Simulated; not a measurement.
# SnMnF6, r2SCAN +U: a self-consistent calculation at fixed positions

Program: an electronic-structure code (development build), plane waves with its own PAW datasets. The cell matches entry 1537431 of the Crystallography Open Database, at 1.024 times its volume per atom.

## Input

Lengths are in Å, energies in eV and positions fractional. Keys for the starting density, mixing and convergence are left out.

```yaml
crystal:
  lattice:
    - [2.72666204, 1.57423656, 4.74973439]
    - [-2.72666204, 1.57423656, 4.74973439]
    - [0.0, -3.14847313, 4.74973439]
  atoms:
    - { symbol: Sn, position: [0.0, 0.0, 0.0] }
    - { symbol: Mn, position: [0.5, 0.5, 0.5] }
    - { symbol: F, position: [0.421, 0.809, 0.019] }
    - { symbol: F, position: [0.019, 0.421, 0.809] }
    - { symbol: F, position: [0.809, 0.019, 0.421] }
    - { symbol: F, position: [0.579, 0.191, 0.981] }
    - { symbol: F, position: [0.981, 0.579, 0.191] }
    - { symbol: F, position: [0.191, 0.981, 0.579] }
kpoints:
  mp_grid: { grid: [4, 4, 4], shift: [0.5, 0.5, 0.5] }
magnetization:
  spin_polarized: true
scf:
  occupations: { method: cold, width: 0.0111 }
hamiltonian:
  pseudopotentials: { kind: paw }
  xc: r2scan
  hubbard:
    projectors: all-electron-ortho-atomic
    sites: [{ species: Mn, l: d, u_eff: 5.94 }]
basis:
  ecutwfc: 500
```

## Result

- Free energy: -14803.5436 eV per cell, -1850.4430 eV per atom (its zero depends on the PAW datasets)
- Energy extrapolated to zero smearing: -14803.5436 eV per cell
- Valence electrons: 71
- k-points at the start of the run: 12
- Spin: collinear
- Total spin moment of the cell: about 5.0 μB

Electrons near each atom are the smooth valence density's integral over a sphere (radii in Å: Sn 1.40, Mn 1.40, F 0.96). The spheres may overlap, only waves up to 11 Å⁻¹ are summed, and the values aren't ionic charges. The spin moments are the program's own, from other spheres that don't overlap.

| Atom | Electrons | Spin moment, μB |
|---|---|---|
| Sn 1 | 12.30 | 0.00 |
| Mn 2 | 13.23 | 4.61 |
| F 3 | 6.69 | 0.00 |
| F 4 | 6.69 | 0.00 |
| F 5 | 6.69 | 0.00 |
| F 6 | 6.69 | 0.00 |
| F 7 | 6.69 | 0.00 |
| F 8 | 6.69 | 0.00 |

Eigenvalues of the Hubbard occupation matrices (spin up; spin down):

- Mn 2 3d: 1.00 1.00 1.00 1.00 1.00; 0.01 0.01 0.01 0.03 0.03

Long-wave Fourier components of the smooth valence density, as its integral over the cell times exp(-iG·r), in electrons:

| h k l | d, Å | Re | Im |
|---|---|---|---|
| 1 1 1 | 4.750 | -1.51 | 0.00 |
| 0 0 1 | 4.483 | 4.27 | 0.00 |
| 0 1 0 | 4.483 | 4.27 | 0.00 |
| 1 0 0 | 4.483 | 4.27 | 0.00 |
| 1 0 1 | 3.936 | 16.8 | 0.00 |
| 1 1 0 | 3.936 | 16.8 | 0.00 |
| 0 1 1 | 3.936 | 16.8 | 0.00 |
| 1 1 2 | 2.844 | 21.2 | 0.00 |
| 2 1 1 | 2.844 | 21.2 | 0.00 |
| 1 2 1 | 2.844 | 21.2 | 0.00 |
| 0 1 -1 | 2.727 | 3.23 | 0.00 |
| 1 0 -1 | 2.727 | 3.23 | 0.00 |
| 1 -1 0 | 2.727 | 3.23 | 0.00 |
| 1 2 2 | 2.440 | -7.03 | 0.00 |

This state isn't known to be the ground state.
